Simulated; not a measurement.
# MnGeIr, a composed functional: a self-consistent calculation at fixed positions

Program: an electronic-structure code (development build), plane waves with its own PAW datasets. The cell is a crystal's, with a point defect. It was generated, and needn't be a real material.

## Input

Lengths are in Å, energies in eV and positions fractional. Keys for the starting density, mixing and convergence are left out.

```yaml
crystal:
  lattice:
    - [-0.039845, 2.903639, 2.947584]
    - [2.993716, -0.060989, 2.968727]
    - [2.992787, 2.923854, -0.06006]
  atoms:
    - { symbol: Mn, position: [0.929837, 0.933942, 0.07543], spin: 4.5 }
    - { symbol: Ge, position: [0.242652, 0.24673, 0.24647] }
    - { symbol: Ir, position: [0.481034, 0.579077, 0.459102], spin: 1.0 }
kpoints:
  mp_grid: { grid: [3, 3, 3], shift: [0, 0, 0] }
magnetization:
  spin_polarized: true
scf:
  occupations: { method: fermi_dirac }
hamiltonian:
  pseudopotentials: { kind: paw }
  xc: { exchange: pbe, correlation: pbe, exx: { coeff: 0.081 } }
basis:
  ecutwfc: 420
```

## Result

The hybrid ran on the mesh above. Its free energy and density were then corrected to a 5×5×5 mesh, by adding the change that a PBE run showed between the two meshes.

- Free energy: -20127.9479 eV per cell, -6709.3160 eV per atom (its zero depends on the PAW datasets)
- Valence electrons: 46
- k-points at the start of the run: 14
- Spin: collinear
- Total spin moment of the cell: about 3.9 μB

Electrons near each atom are the smooth valence density's integral over a sphere (radii in Å: Mn 1.40, Ge 1.40, Ir 1.40). The spheres may overlap, only waves up to 11 Å⁻¹ are summed, and the values aren't ionic charges. The spin moments are the program's own, from other spheres that don't overlap.

| Atom | Electrons | Spin moment, μB |
|---|---|---|
| Mn 1 | 14.41 | 3.53 |
| Ge 2 | 13.45 | -0.06 |
| Ir 3 | 16.06 | 0.18 |

Long-wave Fourier components of the smooth valence density, as the integral over the cell of the density times exp(-iG·r), in electrons:

| h k l | d, Å | Re | Im |
|---|---|---|---|
| 0 1 0 | 3.475 | 0.51 | -0.34 |
| 0 0 1 | 3.473 | -0.73 | -18.5 |
| 1 0 0 | 3.441 | -0.65 | -6.87 |
| 1 1 1 | 3.381 | -1.65 | 15.7 |
| 0 1 1 | 3.013 | 10.3 | -3.42 |
| 1 1 0 | 2.987 | 6.28 | 3.46 |
| 1 0 1 | 2.943 | 9.71 | 2.62 |
| 1 0 -1 | 2.135 | 18.8 | 5.66 |
| 0 1 -1 | 2.126 | 17.2 | 1.85 |
| 1 -1 0 | 2.120 | 20.6 | 4.02 |
| 1 2 1 | 2.107 | 18.1 | 2.87 |
| 1 1 2 | 2.091 | 21.5 | 0.95 |
| 2 1 1 | 2.068 | 18.7 | 6.69 |
| 1 -1 -1 | 1.820 | 1.57 | 8.29 |

This state isn't known to be the ground state. The atoms' spin moments are those before the correction to the finer mesh.
